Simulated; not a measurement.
# LiBO4SiK2Zn2Sb2, r2SCAN: a self-consistent calculation at fixed positions

Program: an electronic-structure code (development build), plane waves with its own PAW datasets. The cell is a stack of two films. It was generated, and needn't be a real material.

## Input

Lengths are in Å, energies in eV and positions fractional. Keys for the starting density, mixing and convergence are left out.

```yaml
crystal:
  lattice:
    - [4.37189, 0.075266, -0.041864]
    - [2.118714, -3.803172, -0.03138]
    - [-0.138969, 0.038829, 15.341923]
  atoms:
    - { symbol: Li, position: [0.97909, 0.888839, 0.178112] }
    - { symbol: B, position: [0.326414, 0.259818, 0.112178] }
    - { symbol: O, position: [0.818049, 0.584024, 0.148762] }
    - { symbol: O, position: [0.243801, 0.868882, 0.063339] }
    - { symbol: O, position: [0.647865, 0.286518, 0.014182] }
    - { symbol: O, position: [0.570033, 0.290964, 0.230201] }
    - { symbol: Si, position: [0.647632, 0.619152, 0.049712] }
    - { symbol: K, position: [0.932585, 0.982303, 0.538667] }
    - { symbol: K, position: [0.954255, 0.979159, 0.892988] }
    - { symbol: Zn, position: [0.591303, 0.643652, 0.356037] }
    - { symbol: Zn, position: [0.27929, 0.28213, 0.705972] }
    - { symbol: Sb, position: [0.594117, 0.6576, 0.716737] }
    - { symbol: Sb, position: [0.28393, 0.29674, 0.359533] }
kpoints:
  mp_grid: { grid: [5, 5, 2], shift: [0.0, 0.0, 0.5] }
magnetization:
  spin_polarized: false
scf:
  occupations: { method: fermi_dirac }
  lower_state_search: "off"
hamiltonian:
  pseudopotentials: { kind: paw }
  xc: r2scan
basis:
  ecutwfc: 500
```

## Result

- Free energy: -26007.2642 eV per cell, -2000.5588 eV per atom (its zero depends on the PAW datasets)
- Energy extrapolated to zero smearing: -26007.2183 eV per cell
- Valence electrons: 106
- k-points at the start of the run: 25
- Spin: not polarised

Electrons near each atom are the smooth valence density's integral over a sphere (radii in Å: Li 1.40, B 1.15, O 0.95, Si 1.40, K 1.40, Zn 1.40, Sb 1.40). The spheres may overlap, only waves up to 11 Å⁻¹ are summed, and the values aren't ionic charges.

| Atom | Electrons |
|---|---|
| Li 1 | 3.40 |
| B 2 | 2.01 |
| O 3 | 5.72 |
| O 4 | 5.78 |
| O 5 | 5.82 |
| O 6 | 5.44 |
| Si 7 | 6.65 |
| K 8 | 7.83 |
| K 9 | 7.90 |
| Zn 10 | 11.34 |
| Zn 11 | 11.37 |
| Sb 12 | 13.30 |
| Sb 13 | 13.21 |

Long-wave Fourier components of the smooth valence density, as its integral over the cell times exp(-iG·r), in electrons:

| h k l | d, Å | Re | Im |
|---|---|---|---|
| 0 0 1 | 15.340 | -1.70 | -6.56 |
| 0 0 2 | 7.670 | -14.8 | -1.76 |
| 0 0 3 | 5.113 | 25.1 | -22.7 |
| 1 0 0 | 3.856 | -14.5 | 1.81 |
| 0 1 0 | 3.839 | -7.72 | -4.16 |
| 0 0 4 | 3.835 | -5.50 | 4.30 |
| 1 0 -1 | 3.751 | 3.51 | 1.85 |
| 1 1 0 | 3.742 | 1.20 | -5.28 |
| 0 1 -1 | 3.729 | 8.44 | -4.77 |
| 1 0 1 | 3.727 | 6.75 | 10.7 |
| 0 1 1 | 3.719 | 1.31 | 9.32 |
| 1 1 -1 | 3.651 | 9.42 | -0.01 |
| 1 1 1 | 3.620 | 15.3 | 0.66 |
| 1 0 -2 | 3.464 | 12.4 | 6.45 |

This state isn't known to be the ground state.
